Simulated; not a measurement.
# Pd2YbSi2, r2SCAN: a self-consistent calculation at fixed positions

Program: an electronic-structure code (development build), plane waves with its own PAW datasets. The cell is strained, with displaced atoms. It was generated, and needn't be a real material.

## Input

Lengths are in Å, energies in eV and positions fractional. Keys for the starting density, mixing and convergence are left out.

```yaml
crystal:
  lattice:
    - [0.023532, 4.102321, 0.01699]
    - [4.006566, 0.023532, -0.048793]
    - [2.073827, 2.04246, -4.962485]
  atoms:
    - { symbol: Pd, position: [0.721196, 0.219194, 0.509406] }
    - { symbol: Pd, position: [0.243895, 0.709093, 0.522844] }
    - { symbol: Yb, position: [0.968524, 0.905007, 0.070275] }
    - { symbol: Si, position: [0.364796, 0.383118, 0.272381] }
    - { symbol: Si, position: [0.585196, 0.681353, 0.703676] }
kpoints:
  mp_grid: { grid: [5, 5, 4], shift: [0.5, 0.0, 0.0] }
magnetization:
  spin_polarized: false
scf:
  occupations: { method: fermi_dirac, width: 0.012 }
  lower_state_search: "off"
hamiltonian:
  pseudopotentials: { kind: paw }
  xc: r2scan
basis:
  ecutwfc: 500
```

## Result

- Free energy: -29056.5859 eV per cell, -5811.3172 eV per atom (its zero depends on the PAW datasets)
- Energy extrapolated to zero smearing: -29056.5848 eV per cell
- Valence electrons: 68
- k-points at the start of the run: 51
- Spin: not polarised

Electrons near each atom are the smooth valence density's integral over a sphere (radii in Å: Pd 1.40, Yb 1.40, Si 1.40). The spheres may overlap, only waves up to 11 Å⁻¹ are summed, and the values aren't ionic charges.

| Atom | Electrons |
|---|---|
| Pd 1 | 18.05 |
| Pd 2 | 18.04 |
| Yb 3 | 22.11 |
| Si 4 | 3.97 |
| Si 5 | 4.91 |

Long-wave Fourier components of the smooth valence density, as its integral over the cell times exp(-iG·r), in electrons:

| h k l | d, Å | Re | Im |
|---|---|---|---|
| 0 0 1 | 4.945 | -12.8 | -5.75 |
| 1 0 0 | 3.800 | 13.4 | 2.97 |
| 1 0 1 | 3.778 | 19.4 | -4.84 |
| 0 1 1 | 3.744 | 15.6 | 3.16 |
| 0 1 0 | 3.682 | 12.3 | 10.6 |
| 1 1 1 | 2.883 | -4.99 | 0.35 |
| 1 -1 0 | 2.849 | -5.81 | -2.88 |
| 1 0 -1 | 2.580 | 13.5 | 9.09 |
| 0 1 2 | 2.576 | 16.5 | -4.24 |
| 1 0 2 | 2.559 | 9.39 | -8.70 |
| 0 1 -1 | 2.516 | 9.70 | 12.7 |
| 1 1 2 | 2.503 | 33.5 | 1.26 |
| 1 -1 -1 | 2.494 | 34.1 | 0.28 |
| 1 1 0 | 2.478 | 28.4 | 16.7 |

This state isn't known to be the ground state.
